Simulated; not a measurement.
# Si2Ti6B, PBE: a self-consistent calculation at fixed positions

Program: an electronic-structure code (development build), plane waves with its own PAW datasets. The cell is a slab in vacuum. It was generated, and needn't be a real material.

## Input

Lengths are in Å, energies in eV and positions fractional. Keys for the starting density, mixing and convergence are left out.

```yaml
crystal:
  lattice:
    - [6.709791, 0.0, 0.0]
    - [-0.184414, -3.256632, 0.0]
    - [0.0, 0.0, 18.252566]
  atoms:
    - { symbol: Si, position: [0.717564, 0.503176, 0.264393] }
    - { symbol: Si, position: [0.764316, 0.555563, 0.048691] }
    - { symbol: Ti, position: [0.068475, 0.064313, 0.29938] }
    - { symbol: Ti, position: [0.615492, 0.033965, 0.169034] }
    - { symbol: Ti, position: [0.032497, 0.046445, 0.037255] }
    - { symbol: Ti, position: [0.357415, 0.468092, 0.077566] }
    - { symbol: Ti, position: [0.996874, 0.579351, 0.149232] }
    - { symbol: Ti, position: [0.374886, 0.51876, 0.237024] }
    - { symbol: B, position: [0.238157, 0.019761, 0.15477] }
kpoints:
  mp_grid: { grid: [3, 6, 1], shift: [0.0, 0.5, 0.0] }
magnetization:
  spin_polarized: false
scf:
  occupations: { method: fermi_dirac }
  lower_state_search: "off"
hamiltonian:
  pseudopotentials: { kind: paw }
  xc: pbe
basis:
  ecutwfc: 420
```

## Result

- Free energy: -16422.4652 eV per cell, -1824.7184 eV per atom (its zero depends on the PAW datasets)
- Energy extrapolated to zero smearing: -16422.2427 eV per cell
- Valence electrons: 83
- k-points at the start of the run: 9
- Spin: not polarised

Electrons near each atom are the smooth valence density's integral over a sphere (radii in Å: Si 1.40, Ti 1.40, B 1.15). The spheres may overlap, only waves up to 11 Å⁻¹ are summed, and the values aren't ionic charges.

| Atom | Electrons |
|---|---|
| Si 1 | 3.46 |
| Si 2 | 3.49 |
| Ti 3 | 10.57 |
| Ti 4 | 11.13 |
| Ti 5 | 11.12 |
| Ti 6 | 11.02 |
| Ti 7 | 11.24 |
| Ti 8 | 11.17 |
| B 9 | 2.96 |

Long-wave Fourier components of the smooth valence density, as its integral over the cell times exp(-iG·r), in electrons:

| h k l | d, Å | Re | Im |
|---|---|---|---|
| 0 0 1 | 18.253 | 37.0 | -58.5 |
| 0 0 2 | 9.126 | -14.9 | -34.1 |
| 1 0 0 | 6.699 | 8.30 | -11.5 |
| 1 0 1 | 6.289 | -4.28 | -6.06 |
| 1 0 -1 | 6.289 | 11.5 | -1.71 |
| 0 0 3 | 6.084 | -5.48 | -3.70 |
| 1 0 2 | 5.400 | 4.90 | 4.56 |
| 1 0 -2 | 5.400 | 8.06 | -2.14 |
| 0 0 4 | 4.563 | 3.46 | -9.96 |
| 1 0 3 | 4.504 | 11.9 | -11.4 |
| 1 0 -3 | 4.504 | 13.5 | -0.29 |
| 1 0 4 | 3.771 | -11.3 | -16.6 |
| 1 0 -4 | 3.771 | 9.96 | 7.74 |
| 0 0 5 | 3.651 | -4.30 | -7.45 |

This state isn't known to be the ground state.
